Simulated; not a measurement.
# TbTm, PBE: a self-consistent calculation at fixed positions

Program: an electronic-structure code (development build), plane waves with its own PAW datasets. The cell is a slab in vacuum. It was generated, and needn't be a real material.

## Input

Lengths are in Å, energies in eV and positions fractional. Keys for the starting density, mixing and convergence are left out.

```yaml
crystal:
  lattice:
    - [3.759418, 0.0, 0.0]
    - [6.8e-05, -3.759576, 0.0]
    - [0.0, 0.0, 15.410095]
  atoms:
    - { symbol: Tb, position: [0.003432, 0.004418, 0.067231] }
    - { symbol: Tm, position: [0.538592, 0.493788, 0.196825] }
kpoints:
  mp_grid: { grid: [5, 5, 1], shift: [0.5, 0.5, 0.0] }
magnetization:
  spin_polarized: false
scf:
  occupations: { method: fermi_dirac, width: 0.0966 }
  lower_state_search: "off"
hamiltonian:
  pseudopotentials: { kind: paw }
  xc: pbe
basis:
  ecutwfc: 420
```

## Result

- Free energy: -22848.8413 eV per cell, -11424.4206 eV per atom (its zero depends on the PAW datasets)
- Energy extrapolated to zero smearing: -22848.2720 eV per cell
- Valence electrons: 42
- k-points at the start of the run: 13
- Spin: not polarised

Electrons near each atom are the smooth valence density's integral over a sphere (radii in Å: Tb 1.40, Tm 1.40). The spheres may overlap, only waves up to 11 Å⁻¹ are summed, and the values aren't ionic charges.

| Atom | Electrons |
|---|---|
| Tb 1 | 16.89 |
| Tm 2 | 20.90 |

Long-wave Fourier components of the smooth valence density, as its integral over the cell times exp(-iG·r), in electrons:

| h k l | d, Å | Re | Im |
|---|---|---|---|
| 0 0 1 | 15.410 | 24.3 | -28.9 |
| 0 0 2 | 7.705 | -5.30 | -26.3 |
| 0 0 3 | 5.137 | -12.1 | -4.43 |
| 0 0 4 | 3.853 | 2.36 | 3.76 |
| 0 1 0 | 3.760 | -4.15 | -1.06 |
| 1 0 0 | 3.759 | -3.65 | 3.93 |
| 0 1 1 | 3.652 | 5.47 | 10.3 |
| 0 1 -1 | 3.652 | 7.04 | -11.4 |
| 1 0 1 | 3.652 | 10.2 | 11.5 |
| 1 0 -1 | 3.652 | 2.61 | -9.29 |
| 0 1 2 | 3.379 | 20.7 | 1.24 |
| 0 1 -2 | 3.379 | 22.1 | -0.68 |
| 1 0 2 | 3.379 | 23.3 | -2.67 |
| 1 0 -2 | 3.379 | 18.7 | -3.98 |

This state isn't known to be the ground state.
